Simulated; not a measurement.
# Sb2Tl2F8, r2SCAN: a self-consistent calculation at fixed positions

Program: an electronic-structure code (development build), plane waves with its own PAW datasets. The cell is a known structure type with other elements put in, at an estimated volume. It was generated, and needn't be a real material.

## Input

Lengths are in Å, energies in eV and positions fractional. Keys for the starting density, mixing and convergence are left out.

```yaml
crystal:
  lattice:
    - [2.910665, 4.321487, 0.0]
    - [2.910665, -4.321487, 0.0]
    - [0.0, 0.0, -7.629772]
  atoms:
    - { symbol: Sb, position: [0.358, 0.642, 0.75] }
    - { symbol: Sb, position: [0.642, 0.358, 0.25] }
    - { symbol: Tl, position: [0.0, 0.0, 0.0] }
    - { symbol: Tl, position: [0.0, 0.0, 0.5] }
    - { symbol: F, position: [0.706, 0.766, 0.75] }
    - { symbol: F, position: [0.294, 0.234, 0.25] }
    - { symbol: F, position: [0.766, 0.706, 0.25] }
    - { symbol: F, position: [0.234, 0.294, 0.75] }
    - { symbol: F, position: [0.246, 0.754, 0.93] }
    - { symbol: F, position: [0.754, 0.246, 0.43] }
    - { symbol: F, position: [0.754, 0.246, 0.07] }
    - { symbol: F, position: [0.246, 0.754, 0.57] }
kpoints:
  mp_grid: { grid: [4, 4, 3], shift: [0.0, 0.0, 0.0] }
magnetization:
  spin_polarized: false
scf:
  occupations: { method: fermi_dirac, width: 0.0145 }
  lower_state_search: "off"
hamiltonian:
  pseudopotentials: { kind: paw }
  xc: r2scan
basis:
  ecutwfc: 500
```

## Result

- Free energy: -42374.4539 eV per cell, -3531.2045 eV per atom (its zero depends on the PAW datasets)
- Energy extrapolated to zero smearing: -42374.4539 eV per cell
- Valence electrons: 112
- k-points at the start of the run: 14
- Spin: not polarised

Electrons near each atom are the smooth valence density's integral over a sphere (radii in Å: Sb 1.40, Tl 1.40, F 0.96). The spheres may overlap, only waves up to 11 Å⁻¹ are summed, and the values aren't ionic charges.

| Atom | Electrons |
|---|---|
| Sb 1 | 16.52 |
| Sb 2 | 16.52 |
| Tl 3 | 11.47 |
| Tl 4 | 11.47 |
| F 5 | 6.97 |
| F 6 | 6.97 |
| F 7 | 6.97 |
| F 8 | 6.97 |
| F 9 | 6.98 |
| F 10 | 6.98 |
| F 11 | 6.98 |
| F 12 | 6.98 |

Long-wave Fourier components of the smooth valence density, as its integral over the cell times exp(-iG·r), in electrons:

| h k l | d, Å | Re | Im |
|---|---|---|---|
| 0 1 0 | 4.828 | 3.64 | 0.00 |
| 1 0 0 | 4.828 | 3.64 | 0.00 |
| 1 -1 0 | 4.322 | 12.3 | 0.00 |
| 0 1 1 | 4.080 | -27.5 | 0.00 |
| 0 1 -1 | 4.080 | 27.5 | 0.00 |
| 1 0 1 | 4.080 | 27.5 | 0.00 |
| 1 0 -1 | 4.080 | -27.5 | 0.00 |
| 0 0 2 | 3.815 | -12.0 | 0.00 |
| 1 -1 1 | 3.760 | -28.3 | 0.00 |
| 1 -1 -1 | 3.760 | 28.3 | 0.00 |
| 0 1 2 | 2.993 | 27.2 | 0.00 |
| 0 1 -2 | 2.993 | 27.2 | 0.00 |
| 1 0 2 | 2.993 | 27.2 | 0.00 |
| 1 0 -2 | 2.993 | 27.2 | 0.00 |

This state isn't known to be the ground state.
